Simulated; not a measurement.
# Rb2I6Pt, r2SCAN: a self-consistent calculation at fixed positions

Program: an electronic-structure code (development build), plane waves with its own PAW datasets. The cell matches entry 7222602 of the Crystallography Open Database, at 1.042 times its volume per atom.

## Input

Lengths are in Å, energies in eV and positions fractional. Keys for the starting density, mixing and convergence are left out.

```yaml
crystal:
  lattice:
    - [0.0, 5.685468, 5.685468]
    - [5.685468, 0.0, 5.685468]
    - [5.685468, 5.685468, 0.0]
  atoms:
    - { symbol: Rb, position: [0.25, 0.25, 0.25] }
    - { symbol: Rb, position: [0.75, 0.75, 0.75] }
    - { symbol: I, position: [0.2392, 0.2392, 0.7608] }
    - { symbol: I, position: [0.7608, 0.7608, 0.2392] }
    - { symbol: I, position: [0.7608, 0.2392, 0.2392] }
    - { symbol: I, position: [0.2392, 0.7608, 0.7608] }
    - { symbol: I, position: [0.2392, 0.7608, 0.2392] }
    - { symbol: I, position: [0.7608, 0.2392, 0.7608] }
    - { symbol: Pt, position: [0.0, 0.0, 0.0] }
kpoints:
  mp_grid: { grid: [3, 3, 3], shift: [0.0, 0.0, 0.0] }
magnetization:
  spin_polarized: false
scf:
  occupations: { method: fermi_dirac }
  lower_state_search: "off"
hamiltonian:
  pseudopotentials: { kind: paw }
  xc: r2scan
basis:
  ecutwfc: 500
```

## Result

- Free energy: -64269.1774 eV per cell, -7141.0197 eV per atom (its zero depends on the PAW datasets)
- Energy extrapolated to zero smearing: -64269.1718 eV per cell
- Valence electrons: 138
- k-points at the start of the run: 4
- Spin: not polarised

Electrons near each atom are the smooth valence density's integral over a sphere (radii in Å: Rb 1.40, I 1.40, Pt 1.40). The spheres may overlap, only waves up to 11 Å⁻¹ are summed, and the values aren't ionic charges.

| Atom | Electrons |
|---|---|
| Rb 1 | 7.43 |
| Rb 2 | 7.43 |
| I 3 | 15.07 |
| I 4 | 15.07 |
| I 5 | 15.07 |
| I 6 | 15.07 |
| I 7 | 15.07 |
| I 8 | 15.07 |
| Pt 9 | 16.90 |

Long-wave Fourier components of the smooth valence density, as its integral over the cell times exp(-iG·r), in electrons:

| h k l | d, Å | Re | Im |
|---|---|---|---|
| 0 0 1 | 6.565 | 22.1 | 0.00 |
| 0 1 0 | 6.565 | 22.1 | 0.00 |
| 1 0 0 | 6.565 | 22.1 | 0.00 |
| 1 1 1 | 6.565 | 22.1 | 0.00 |
| 0 1 1 | 5.686 | 30.6 | 0.00 |
| 1 0 1 | 5.686 | 30.6 | 0.00 |
| 1 1 0 | 5.686 | 30.6 | 0.00 |
| 0 1 -1 | 4.020 | -0.25 | 0.00 |
| 1 0 -1 | 4.020 | -0.25 | 0.00 |
| 1 1 2 | 4.020 | -0.25 | 0.00 |
| 1 2 1 | 4.020 | -0.25 | 0.00 |
| 1 -1 0 | 4.020 | -0.25 | 0.00 |
| 2 1 1 | 4.020 | -0.25 | 0.00 |
| 0 1 2 | 3.429 | 10.6 | 0.00 |

This state isn't known to be the ground state.
